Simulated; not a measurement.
# TmScNi2, PBE: a self-consistent calculation at fixed positions

Program: an electronic-structure code (development build), plane waves with its own PAW datasets. The cell is a known structure type with other elements put in, then strained and with its atoms displaced. It was generated, and needn't be a real material.

## Input

Lengths are in Å, energies in eV and positions fractional. Keys for the starting density, mixing and convergence are left out.

```yaml
crystal:
  lattice:
    - [-0.147761, 2.941866, 2.912643]
    - [2.965115, -0.03466, 2.799543]
    - [3.09211, 2.95576, -0.161655]
  atoms:
    - { symbol: Tm, position: [0.007839, 0.014886, 0.988241] }
    - { symbol: Sc, position: [0.505732, 0.493963, 0.515123] }
    - { symbol: Ni, position: [0.242765, 0.2646, 0.240989] }
    - { symbol: Ni, position: [0.742675, 0.770019, 0.753865] }
kpoints:
  mp_grid: { grid: [5, 5, 5], shift: [0.0, 0.0, 0.5] }
magnetization:
  spin_polarized: false
scf:
  occupations: { method: fermi_dirac }
  lower_state_search: "off"
hamiltonian:
  pseudopotentials: { kind: paw }
  xc: pbe
basis:
  ecutwfc: 420
```

## Result

- Free energy: -26726.3465 eV per cell, -6681.5866 eV per atom (its zero depends on the PAW datasets)
- Energy extrapolated to zero smearing: -26726.1667 eV per cell
- Valence electrons: 70
- k-points at the start of the run: 63
- Spin: not polarised

Electrons near each atom are the smooth valence density's integral over a sphere (radii in Å: Tm 1.40, Sc 1.40, Ni 1.38). The spheres may overlap, only waves up to 11 Å⁻¹ are summed, and the values aren't ionic charges.

| Atom | Electrons |
|---|---|
| Tm 1 | 21.57 |
| Sc 2 | 10.13 |
| Ni 3 | 18.07 |
| Ni 4 | 18.09 |

Long-wave Fourier components of the smooth valence density, as its integral over the cell times exp(-iG·r), in electrons:

| h k l | d, Å | Re | Im |
|---|---|---|---|
| 0 0 1 | 3.577 | 11.2 | 1.99 |
| 1 0 0 | 3.552 | 9.99 | -0.59 |
| 0 1 0 | 3.384 | 10.3 | -1.90 |
| 1 1 1 | 3.330 | 8.16 | -0.43 |
| 0 1 1 | 3.093 | -4.96 | 1.88 |
| 1 0 1 | 2.966 | -5.15 | -2.13 |
| 1 1 0 | 2.928 | -5.28 | -0.50 |
| 1 0 -1 | 2.230 | 40.1 | -0.62 |
| 1 -1 0 | 2.149 | 38.7 | 3.63 |
| 1 1 2 | 2.132 | 38.5 | -1.43 |
| 0 1 -1 | 2.101 | 37.9 | -4.17 |
| 2 1 1 | 2.066 | 37.5 | -1.97 |
| 1 2 1 | 2.036 | 36.6 | -5.41 |
| 1 -1 -1 | 1.899 | 8.32 | -0.24 |

This state isn't known to be the ground state.
